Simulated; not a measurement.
# Pd5Br2Al, r2SCAN: a self-consistent calculation at fixed positions

Program: an electronic-structure code (development build), plane waves with its own PAW datasets. The cell is a known structure type with other elements put in, then strained and with its atoms displaced. It was generated, and needn't be a real material.

## Input

Lengths are in Å, energies in eV and positions fractional. Keys for the starting density, mixing and convergence are left out.

```yaml
crystal:
  lattice:
    - [-0.015004, 3.894711, -0.023639]
    - [3.863002, -0.015004, 0.018534]
    - [1.879268, 1.996905, -9.340173]
  atoms:
    - { symbol: Pd, position: [0.016337, 0.019323, 0.97895] }
    - { symbol: Br, position: [0.13758, 0.137586, 0.62899] }
    - { symbol: Br, position: [0.827053, 0.847783, 0.353785] }
    - { symbol: Pd, position: [0.593753, 0.032454, 0.846994] }
    - { symbol: Pd, position: [0.038855, 0.558379, 0.837331] }
    - { symbol: Pd, position: [0.352112, 0.86902, 0.158197] }
    - { symbol: Pd, position: [0.888954, 0.448351, 0.156892] }
    - { symbol: Al, position: [0.471977, 0.485305, 0.000413] }
kpoints:
  mp_grid: { grid: [5, 5, 2], shift: [0.0, 0.0, 0.5] }
magnetization:
  spin_polarized: false
scf:
  occupations: { method: fermi_dirac }
  lower_state_search: "off"
hamiltonian:
  pseudopotentials: { kind: paw }
  xc: r2scan
basis:
  ecutwfc: 500
```

## Result

- Free energy: -41054.2499 eV per cell, -5131.7812 eV per atom (its zero depends on the PAW datasets)
- Energy extrapolated to zero smearing: -41054.1787 eV per cell
- Valence electrons: 107
- k-points at the start of the run: 25
- Spin: not polarised

Electrons near each atom are the smooth valence density's integral over a sphere (radii in Å: Pd 1.40, Br 1.40, Al 1.40). The spheres may overlap, only waves up to 11 Å⁻¹ are summed, and the values aren't ionic charges.

| Atom | Electrons |
|---|---|
| Pd 1 | 18.39 |
| Br 2 | 6.08 |
| Br 3 | 6.16 |
| Pd 4 | 17.95 |
| Pd 5 | 17.86 |
| Pd 6 | 17.80 |
| Pd 7 | 17.71 |
| Al 8 | 3.17 |

Long-wave Fourier components of the smooth valence density, as its integral over the cell times exp(-iG·r), in electrons:

| h k l | d, Å | Re | Im |
|---|---|---|---|
| 0 0 1 | 9.337 | 48.7 | 1.82 |
| 0 0 2 | 4.668 | -9.10 | 3.57 |
| 1 0 1 | 3.822 | 11.1 | 2.17 |
| 1 0 0 | 3.803 | 21.0 | 1.01 |
| 0 1 0 | 3.790 | 14.2 | 6.25 |
| 0 1 1 | 3.776 | 15.8 | 7.31 |
| 1 0 2 | 3.320 | -2.58 | -0.46 |
| 0 1 -1 | 3.296 | 1.11 | -2.24 |
| 1 0 -1 | 3.284 | 11.2 | -2.13 |
| 0 1 2 | 3.268 | 11.2 | 1.77 |
| 0 0 3 | 3.112 | -30.4 | 5.36 |
| 1 -1 0 | 2.753 | -25.8 | -1.80 |
| 1 1 1 | 2.732 | -23.9 | -14.0 |
| 1 0 3 | 2.712 | 8.98 | 0.73 |

This state isn't known to be the ground state.
